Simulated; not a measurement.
# Ce6Tl2, a composed functional: a self-consistent calculation at fixed positions

Program: an electronic-structure code (development build), plane waves with its own PAW datasets. The cell is a slab in vacuum. It was generated, and needn't be a real material.

## Input

Lengths are in Å, energies in eV and positions fractional. Keys for the starting density, mixing and convergence are left out.

```yaml
crystal:
  lattice:
    - [4.925969, 0.0, 0.0]
    - [0.081093, -4.963333, 0.0]
    - [0.0, 0.0, 22.252779]
  atoms:
    - { symbol: Ce, position: [0.516327, 0.499205, 0.15663] }
    - { symbol: Ce, position: [0.445255, 0.487021, 0.397641] }
    - { symbol: Ce, position: [0.571118, 0.953479, 0.057603] }
    - { symbol: Ce, position: [0.523976, 0.013457, 0.29438] }
    - { symbol: Ce, position: [0.9759, 0.471458, 0.061329] }
    - { symbol: Ce, position: [0.038809, 0.485251, 0.268772] }
    - { symbol: Tl, position: [0.028725, 0.013576, 0.160576] }
    - { symbol: Tl, position: [0.909876, 0.973047, 0.393032] }
kpoints:
  mp_grid: { grid: [4, 4, 1], shift: [0.5, 0.0, 0.0] }
magnetization:
  spin_polarized: false
scf:
  occupations: { method: fermi_dirac }
  lower_state_search: "off"
hamiltonian:
  pseudopotentials: { kind: paw }
  xc: { exchange: b88, correlation: lyp }
basis:
  ecutwfc: 420
```

## Result

- Free energy: -62510.7626 eV per cell, -7813.8453 eV per atom (its zero depends on the PAW datasets)
- Energy extrapolated to zero smearing: -62510.0390 eV per cell
- Valence electrons: 98
- k-points at the start of the run: 8
- Spin: not polarised

Electrons near each atom are the smooth valence density's integral over a sphere (radii in Å: Ce 1.40, Tl 1.40). The spheres may overlap, only waves up to 11 Å⁻¹ are summed, and the values aren't ionic charges.

| Atom | Electrons |
|---|---|
| Ce 1 | 9.49 |
| Ce 2 | 9.33 |
| Ce 3 | 9.48 |
| Ce 4 | 9.45 |
| Ce 5 | 9.51 |
| Ce 6 | 9.41 |
| Tl 7 | 11.46 |
| Tl 8 | 11.41 |

Long-wave Fourier components of the smooth valence density, as the integral over the cell of the density times exp(-iG·r), in electrons:

| h k l | d, Å | Re | Im |
|---|---|---|---|
| 0 0 1 | 22.253 | 11.2 | -67.3 |
| 0 0 2 | 11.126 | -7.76 | -5.36 |
| 0 0 3 | 7.418 | 6.77 | -25.1 |
| 0 0 4 | 5.563 | -17.1 | -5.76 |
| 0 1 0 | 4.963 | 3.67 | -0.41 |
| 1 0 0 | 4.925 | 3.37 | 5.82 |
| 0 1 1 | 4.844 | -3.32 | -2.79 |
| 0 1 -1 | 4.844 | -0.90 | 2.43 |
| 1 0 1 | 4.809 | 3.79 | -1.25 |
| 1 0 -1 | 4.809 | 0.10 | 4.64 |
| 0 1 2 | 4.533 | -0.74 | 5.60 |
| 0 1 -2 | 4.533 | 0.70 | -0.59 |
| 1 0 2 | 4.504 | -2.34 | 1.66 |
| 1 0 -2 | 4.504 | -1.18 | 8.54 |

This state isn't known to be the ground state. Spin polarisation was switched off, and a magnetic state may lie much lower.
